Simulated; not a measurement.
# YAs, a composed functional: a self-consistent calculation at fixed positions

Program: an electronic-structure code (development build), plane waves with its own PAW datasets. The cell is a known structure type with other elements put in, at an estimated volume. It was generated, and needn't be a real material.

## Input

Lengths are in Å, energies in eV and positions fractional. Keys for the starting density, mixing and convergence are left out.

```yaml
crystal:
  lattice:
    - [0.0, 2.887709, 2.887709]
    - [2.887709, 0.0, 2.887709]
    - [2.887709, 2.887709, 0.0]
  atoms:
    - { symbol: "Y", position: [0.5, 0.5, 0.5] }
    - { symbol: As, position: [0.0, 0.0, 0.0] }
kpoints:
  mp_grid: { grid: [5, 5, 5], shift: [0.0, 0.0, 0.0] }
magnetization:
  spin_polarized: false
scf:
  occupations: { method: fermi_dirac }
  lower_state_search: "off"
hamiltonian:
  pseudopotentials: { kind: paw }
  xc: { exchange: rpw86, correlation: none }
basis:
  ecutwfc: 420
```

## Result

- Free energy: -8680.9250 eV per cell, -4340.4625 eV per atom (its zero depends on the PAW datasets)
- Energy extrapolated to zero smearing: -8680.9202 eV per cell
- Valence electrons: 26
- k-points at the start of the run: 10
- Spin: not polarised

Electrons near each atom are the smooth valence density's integral over a sphere (radii in Å: Y 1.40, As 1.40). The spheres may overlap, only waves up to 11 Å⁻¹ are summed, and the values aren't ionic charges.

| Atom | Electrons |
|---|---|
| Y 1 | 8.87 |
| As 2 | 14.36 |

Long-wave Fourier components of the smooth valence density, as its integral over the cell times exp(-iG·r), in electrons:

| h k l | d, Å | Re | Im |
|---|---|---|---|
| 0 0 1 | 3.334 | 5.03 | 0.00 |
| 0 1 0 | 3.334 | 5.03 | 0.00 |
| 1 0 0 | 3.334 | 5.03 | 0.00 |
| 1 1 1 | 3.334 | 5.03 | 0.00 |
| 0 1 1 | 2.888 | 14.9 | 0.00 |
| 1 0 1 | 2.888 | 14.9 | 0.00 |
| 1 1 0 | 2.888 | 14.9 | 0.00 |
| 0 1 -1 | 2.042 | 10.2 | 0.00 |
| 1 0 -1 | 2.042 | 10.2 | 0.00 |
| 1 1 2 | 2.042 | 10.2 | 0.00 |
| 1 2 1 | 2.042 | 10.2 | 0.00 |
| 1 -1 0 | 2.042 | 10.2 | 0.00 |
| 2 1 1 | 2.042 | 10.2 | 0.00 |
| 0 1 2 | 1.741 | 3.99 | 0.00 |

This state isn't known to be the ground state.
